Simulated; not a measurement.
# Cl6MgIr, a composed functional: a self-consistent calculation at fixed positions

Program: an electronic-structure code (development build), plane waves with its own PAW datasets. The cell is a known structure type with other elements put in, at an estimated volume. It was generated, and needn't be a real material.

## Input

Lengths are in Å, energies in eV and positions fractional. Keys for the starting density, mixing and convergence are left out.

```yaml
crystal:
  lattice:
    - [3.158038, 5.469874, 0.0]
    - [-3.158038, 5.469874, 0.0]
    - [0.0, -3.646583, 5.698838]
  atoms:
    - { symbol: Cl, position: [0.244, 0.624, 0.775] }
    - { symbol: Cl, position: [0.907, 0.244, 0.775] }
    - { symbol: Cl, position: [0.624, 0.907, 0.775] }
    - { symbol: Cl, position: [0.756, 0.376, 0.225] }
    - { symbol: Cl, position: [0.093, 0.756, 0.225] }
    - { symbol: Cl, position: [0.376, 0.093, 0.225] }
    - { symbol: Mg, position: [0.5, 0.5, 0.5] }
    - { symbol: Ir, position: [0.0, 0.0, 0.0] }
kpoints:
  mp_grid: { grid: [2, 2, 2], shift: [0, 0, 0] }
magnetization:
  spin_polarized: false
scf:
  occupations: { method: gaussian, width: 0.0278 }
hamiltonian:
  pseudopotentials: { kind: paw }
  xc: { exchange: pbesol, correlation: pbesol, exx: { coeff: 0.137 } }
basis:
  ecutwfc: 420
```

## Result

The hybrid ran on the mesh above. Its free energy and density were then corrected to a 4×4×3 mesh, by adding the change that a PBEsol run showed between the two meshes.

- Free energy: -20125.3589 eV per cell, -2515.6699 eV per atom (its zero depends on the PAW datasets)
- Valence electrons: 69
- k-points at the start of the run: 4
- Spin: not polarised

Electrons near each atom are the smooth valence density's integral over a sphere (radii in Å: Cl 1.28, Mg 1.40, Ir 1.40). The spheres may overlap, only waves up to 11 Å⁻¹ are summed, and the values aren't ionic charges.

| Atom | Electrons |
|---|---|
| Cl 1 | 6.21 |
| Cl 2 | 6.21 |
| Cl 3 | 6.22 |
| Cl 4 | 6.21 |
| Cl 5 | 6.21 |
| Cl 6 | 6.22 |
| Mg 7 | 8.71 |
| Ir 8 | 15.99 |

Long-wave Fourier components of the smooth valence density, as its integral over the cell times exp(-iG·r), in electrons:

| h k l | d, Å | Re | Im |
|---|---|---|---|
| 0 0 1 | 5.699 | 11.1 | 0.00 |
| 1 0 0 | 5.210 | 7.20 | 0.00 |
| 0 1 0 | 5.210 | 7.21 | 0.00 |
| 1 1 -1 | 5.210 | 7.21 | 0.00 |
| 0 1 -1 | 4.607 | 24.0 | 0.00 |
| 1 0 -1 | 4.607 | 24.0 | 0.00 |
| 1 1 0 | 4.607 | 23.9 | 0.00 |
| 1 0 1 | 3.368 | 16.1 | 0.00 |
| 0 1 1 | 3.368 | 16.2 | 0.00 |
| 1 1 -2 | 3.368 | 16.2 | 0.00 |
| 1 -1 0 | 3.158 | 6.64 | 0.00 |
| 2 1 -1 | 3.158 | 6.64 | 0.00 |
| 1 2 -1 | 3.158 | 6.64 | 0.00 |
| 0 1 -2 | 2.899 | 2.07 | 0.00 |

This state isn't known to be the ground state.
